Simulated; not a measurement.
# Ta2S6Ag2, a composed functional: a self-consistent calculation at fixed positions

Program: an electronic-structure code (development build), plane waves with its own PAW datasets. The cell is a known structure type with other elements put in, at an estimated volume, with no exact symmetry. It was generated, and needn't be a real material.

## Input

Lengths are in Å, energies in eV and positions fractional. Keys for the starting density, mixing and convergence are left out.

```yaml
crystal:
  lattice:
    - [6.75205457, -0.00097171, -0.00869979]
    - [-3.37686866, 5.77700862, -0.01416087]
    - [-0.00663363, -3.86868828, 5.66396409]
  atoms:
    - { symbol: Ta, position: [0.006459, 0.00274, 0.00323] }
    - { symbol: Ta, position: [0.493332, 0.000132, 0.500287] }
    - { symbol: S, position: [0.798234, 0.494037, 0.743294] }
    - { symbol: S, position: [0.22221, 0.027422, 0.718306] }
    - { symbol: S, position: [0.718235, 0.965413, 0.766039] }
    - { symbol: S, position: [0.727416, 0.926137, 0.244598] }
    - { symbol: S, position: [0.208019, 0.512575, 0.272566] }
    - { symbol: S, position: [0.33034, 0.073476, 0.274513] }
    - { symbol: Ag, position: [0.252834, 0.505082, 0.762665] }
    - { symbol: Ag, position: [0.763125, 0.480601, 0.226752] }
kpoints:
  mp_grid: { grid: [3, 4, 3], shift: [0.0, 0.5, 0.5] }
magnetization:
  spin_polarized: false
scf:
  occupations: { method: fermi_dirac }
  lower_state_search: "off"
hamiltonian:
  pseudopotentials: { kind: paw }
  xc: { exchange: rpw86, correlation: lyp }
basis:
  ecutwfc: 420
```

## Result

- Free energy: -40760.9901 eV per cell, -4076.0990 eV per atom (its zero depends on the PAW datasets)
- Energy extrapolated to zero smearing: -40760.9567 eV per cell
- Valence electrons: 100
- k-points at the start of the run: 18
- Spin: not polarised

Electrons near each atom are the smooth valence density's integral over a sphere (radii in Å: Ta 1.40, S 1.32, Ag 1.40). The spheres may overlap, only waves up to 11 Å⁻¹ are summed, and the values aren't ionic charges.

| Atom | Electrons |
|---|---|
| Ta 1 | 11.08 |
| Ta 2 | 11.38 |
| S 3 | 5.45 |
| S 4 | 5.45 |
| S 5 | 5.41 |
| S 6 | 5.40 |
| S 7 | 5.48 |
| S 8 | 5.49 |
| Ag 9 | 17.73 |
| Ag 10 | 17.74 |

Long-wave Fourier components of the smooth valence density, as its integral over the cell times exp(-iG·r), in electrons:

| h k l | d, Å | Re | Im |
|---|---|---|---|
| 0 0 1 | 5.652 | 1.81 | -0.08 |
| 1 -1 0 | 5.512 | -3.79 | -0.28 |
| 1 0 0 | 5.503 | 0.61 | -0.39 |
| 0 1 -1 | 5.478 | -1.69 | -0.07 |
| 1 0 -1 | 4.815 | -4.78 | 2.51 |
| 1 -1 1 | 4.806 | -5.07 | 4.00 |
| 0 1 0 | 4.760 | -5.16 | -1.20 |
| 0 1 -2 | 3.428 | 36.4 | -0.32 |
| 1 -1 -1 | 3.427 | 35.6 | -2.19 |
| 1 0 1 | 3.419 | 36.1 | 3.30 |
| 2 -1 0 | 3.376 | 34.6 | -3.71 |
| 1 -2 1 | 3.346 | 34.0 | -2.39 |
| 1 1 -1 | 3.345 | 34.6 | -2.84 |
| 1 0 -2 | 2.938 | -6.36 | 0.39 |

This state isn't known to be the ground state.
